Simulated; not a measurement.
# Y2Mo2N4, r2SCAN: a self-consistent calculation at fixed positions

Program: an electronic-structure code (development build), plane waves with its own PAW datasets. The cell is a known structure type with other elements put in, at an estimated volume. It was generated, and needn't be a real material.

## Input

Lengths are in Å, energies in eV and positions fractional. Keys for the starting density, mixing and convergence are left out.

```yaml
crystal:
  lattice:
    - [3.152291, 0.0, 0.0]
    - [-1.57614, 2.729969, 0.0]
    - [0.0, 0.0, 11.425544]
  atoms:
    - { symbol: "Y", position: [0.0, 0.0, 0.0] }
    - { symbol: "Y", position: [0.0, 0.0, 0.5] }
    - { symbol: Mo, position: [0.33333, 0.66667, 0.75] }
    - { symbol: Mo, position: [0.66666, 0.33333, 0.25] }
    - { symbol: "N", position: [0.33333, 0.66667, 0.1384] }
    - { symbol: "N", position: [0.66666, 0.33333, 0.6384] }
    - { symbol: "N", position: [0.33333, 0.66667, 0.3616] }
    - { symbol: "N", position: [0.66667, 0.33334, 0.8616] }
kpoints:
  mp_grid: { grid: [7, 7, 2], shift: [0.0, 0.0, 0.5] }
magnetization:
  spin_polarized: false
scf:
  occupations: { method: fermi_dirac, width: 0.0217 }
  lower_state_search: "off"
hamiltonian:
  pseudopotentials: { kind: paw }
  xc: r2scan
basis:
  ecutwfc: 500
```

## Result

- Free energy: -19201.5323 eV per cell, -2400.1915 eV per atom (its zero depends on the PAW datasets)
- Energy extrapolated to zero smearing: -19201.5271 eV per cell
- Valence electrons: 70
- k-points at the start of the run: 8
- Spin: not polarised

Electrons near each atom are the smooth valence density's integral over a sphere (radii in Å: Y 1.40, Mo 1.40, N 1.02). The spheres may overlap, only waves up to 11 Å⁻¹ are summed, and the values aren't ionic charges.

| Atom | Electrons |
|---|---|
| Y 1 | 9.21 |
| Y 2 | 9.21 |
| Mo 3 | 12.68 |
| Mo 4 | 12.68 |
| N 5 | 4.93 |
| N 6 | 4.93 |
| N 7 | 4.93 |
| N 8 | 4.93 |

Long-wave Fourier components of the smooth valence density, as its integral over the cell times exp(-iG·r), in electrons:

| h k l | d, Å | Re | Im |
|---|---|---|---|
| 0 0 2 | 5.713 | -8.93 | 0.00 |
| 0 0 4 | 2.856 | 12.0 | 0.00 |
| 0 1 0 | 2.730 | -3.80 | 0.00 |
| 1 0 0 | 2.730 | -3.80 | 0.00 |
| 1 -1 0 | 2.730 | -3.80 | 0.00 |
| 0 1 1 | 2.655 | -3.39 | 0.00 |
| 0 1 -1 | 2.655 | 3.39 | 0.00 |
| 1 0 1 | 2.655 | 3.39 | 0.00 |
| 1 0 -1 | 2.655 | -3.39 | 0.00 |
| 1 -1 1 | 2.655 | -3.39 | 0.00 |
| 1 -1 -1 | 2.655 | 3.39 | 0.00 |
| 0 1 2 | 2.463 | 15.1 | 0.00 |
| 0 1 -2 | 2.463 | 15.1 | 0.00 |
| 1 0 2 | 2.463 | 15.1 | 0.00 |

This state isn't known to be the ground state.
